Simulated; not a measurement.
# S4Cu4Hg4Br4, r2SCAN: a self-consistent calculation at fixed positions

Program: an electronic-structure code (development build), plane waves with its own PAW datasets. The cell is a known structure type with other elements put in, at an estimated volume. It was generated, and needn't be a real material.

## Input

Lengths are in Å, energies in eV and positions fractional. Keys for the starting density, mixing and convergence are left out.

```yaml
crystal:
  lattice:
    - [6.979694, 0.0, 0.0]
    - [0.0, 8.108929, 0.0]
    - [0.0, 0.0, 6.795542]
  atoms:
    - { symbol: S, position: [0.1095, 0.1548, 0.3008] }
    - { symbol: S, position: [0.8905, 0.8452, 0.8008] }
    - { symbol: S, position: [0.3905, 0.6548, 0.8008] }
    - { symbol: S, position: [0.6095, 0.3452, 0.3008] }
    - { symbol: Cu, position: [0.4189, 0.1336, 0.3874] }
    - { symbol: Cu, position: [0.5811, 0.8664, 0.8874] }
    - { symbol: Cu, position: [0.0811, 0.6336, 0.8874] }
    - { symbol: Cu, position: [0.9189, 0.3664, 0.3874] }
    - { symbol: Hg, position: [0.0283, 0.0423, 0.0] }
    - { symbol: Hg, position: [0.9717, 0.9577, 0.5] }
    - { symbol: Hg, position: [0.4717, 0.5423, 0.5] }
    - { symbol: Hg, position: [0.5283, 0.4577, 0.0] }
    - { symbol: Br, position: [0.4069, 0.1287, 0.7765] }
    - { symbol: Br, position: [0.5931, 0.8713, 0.2765] }
    - { symbol: Br, position: [0.0931, 0.6287, 0.2765] }
    - { symbol: Br, position: [0.9069, 0.3713, 0.7765] }
kpoints:
  mp_grid: { grid: [3, 3, 3], shift: [0.0, 0.0, 0.5] }
magnetization:
  spin_polarized: false
scf:
  occupations: { method: fermi_dirac }
  lower_state_search: "off"
hamiltonian:
  pseudopotentials: { kind: paw }
  xc: r2scan
basis:
  ecutwfc: 500
```

## Result

- Free energy: -96636.5010 eV per cell, -6039.7813 eV per atom (its zero depends on the PAW datasets)
- Energy extrapolated to zero smearing: -96636.5008 eV per cell
- Valence electrons: 208
- k-points at the start of the run: 8
- Spin: not polarised

Electrons near each atom are the smooth valence density's integral over a sphere (radii in Å: S 1.32, Cu 1.40, Hg 1.40, Br 1.40). The spheres may overlap, only waves up to 11 Å⁻¹ are summed, and the values aren't ionic charges.

| Atom | Electrons |
|---|---|
| S 1 | 5.64 |
| S 2 | 5.64 |
| S 3 | 5.64 |
| S 4 | 5.64 |
| Cu 5 | 18.56 |
| Cu 6 | 18.56 |
| Cu 7 | 18.56 |
| Cu 8 | 18.56 |
| Hg 9 | 18.71 |
| Hg 10 | 18.71 |
| Hg 11 | 18.71 |
| Hg 12 | 18.71 |
| Br 13 | 6.10 |
| Br 14 | 6.10 |
| Br 15 | 6.10 |
| Br 16 | 6.10 |

Long-wave Fourier components of the smooth valence density, as its integral over the cell times exp(-iG·r), in electrons:

| h k l | d, Å | Re | Im |
|---|---|---|---|
| 1 1 0 | 5.290 | 19.5 | 0.00 |
| 1 -1 0 | 5.290 | 19.5 | 0.00 |
| 0 1 1 | 5.208 | -32.5 | 23.5 |
| 0 1 -1 | 5.208 | 32.5 | 23.5 |
| 1 1 1 | 4.174 | -12.5 | 6.35 |
| 1 1 -1 | 4.174 | 12.5 | 6.35 |
| 1 -1 1 | 4.174 | -12.5 | 6.35 |
| 1 -1 -1 | 4.174 | 12.5 | 6.35 |
| 0 2 0 | 4.054 | 38.8 | 0.00 |
| 1 2 0 | 3.506 | -50.9 | 0.00 |
| 1 -2 0 | 3.506 | 50.9 | 0.00 |
| 2 0 0 | 3.490 | 92.8 | 0.00 |
| 0 0 2 | 3.398 | 40.6 | 72.8 |
| 2 1 0 | 3.206 | 32.5 | 0.00 |

This state isn't known to be the ground state.
